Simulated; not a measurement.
# F6TiAg, PBE: a self-consistent calculation at fixed positions

Program: an electronic-structure code (development build), plane waves with its own PAW datasets. The cell is strained, with displaced atoms. It was generated, and needn't be a real material.

## Input

Lengths are in Å, energies in eV and positions fractional. Keys for the starting density, mixing and convergence are left out.

```yaml
crystal:
  lattice:
    - [5.368535, 0.003173, 0.059929]
    - [-2.556878, 4.595541, -0.040595]
    - [-0.076756, -3.049636, 4.85973]
  atoms:
    - { symbol: F, position: [0.574797, 0.396563, 0.706121] }
    - { symbol: F, position: [0.434787, 0.553434, 0.227988] }
    - { symbol: Ti, position: [0.490969, 0.979337, 0.495548] }
    - { symbol: F, position: [0.265803, 0.864722, 0.750601] }
    - { symbol: F, position: [0.734124, 0.127796, 0.291288] }
    - { symbol: F, position: [0.901915, 0.134233, 0.741613] }
    - { symbol: F, position: [0.156267, 0.859686, 0.274791] }
    - { symbol: Ag, position: [0.996168, 0.013107, 0.013777] }
kpoints:
  mp_grid: { grid: [4, 5, 4], shift: [0.5, 0.0, 0.0] }
magnetization:
  spin_polarized: false
scf:
  occupations: { method: fermi_dirac }
  lower_state_search: "off"
hamiltonian:
  pseudopotentials: { kind: paw }
  xc: pbe
basis:
  ecutwfc: 420
```

## Result

- Free energy: -14943.2616 eV per cell, -1867.9077 eV per atom (its zero depends on the PAW datasets)
- Energy extrapolated to zero smearing: -14943.1783 eV per cell
- Valence electrons: 73
- k-points at the start of the run: 40
- Spin: not polarised

Electrons near each atom are the smooth valence density's integral over a sphere (radii in Å: F 0.96, Ti 1.40, Ag 1.40). The spheres may overlap, only waves up to 11 Å⁻¹ are summed, and the values aren't ionic charges.

| Atom | Electrons |
|---|---|
| F 1 | 6.73 |
| F 2 | 6.69 |
| Ti 3 | 12.19 |
| F 4 | 6.65 |
| F 5 | 6.69 |
| F 6 | 6.64 |
| F 7 | 6.69 |
| Ag 8 | 17.75 |

Long-wave Fourier components of the smooth valence density, as the integral over the cell of the density times exp(-iG·r), in electrons:

| h k l | d, Å | Re | Im |
|---|---|---|---|
| 0 0 1 | 4.852 | 2.66 | -1.51 |
| 1 0 0 | 4.481 | 2.38 | -1.42 |
| 0 1 -1 | 4.383 | -1.10 | -0.09 |
| 1 -1 0 | 4.354 | 2.50 | 1.32 |
| 1 0 -1 | 3.924 | 24.4 | -2.22 |
| 1 -1 1 | 3.894 | 28.9 | 1.81 |
| 0 1 0 | 3.888 | 28.1 | -1.46 |
| 1 0 1 | 2.892 | 17.6 | -0.26 |
| 0 1 -2 | 2.853 | 14.9 | -4.11 |
| 1 -1 -1 | 2.834 | 15.5 | 2.98 |
| 1 1 -1 | 2.694 | 7.81 | 0.26 |
| 2 -1 0 | 2.683 | 3.35 | 4.97 |
| 1 -2 1 | 2.630 | 2.54 | 2.87 |
| 1 -1 2 | 2.469 | 6.54 | -4.72 |

This state isn't known to be the ground state.
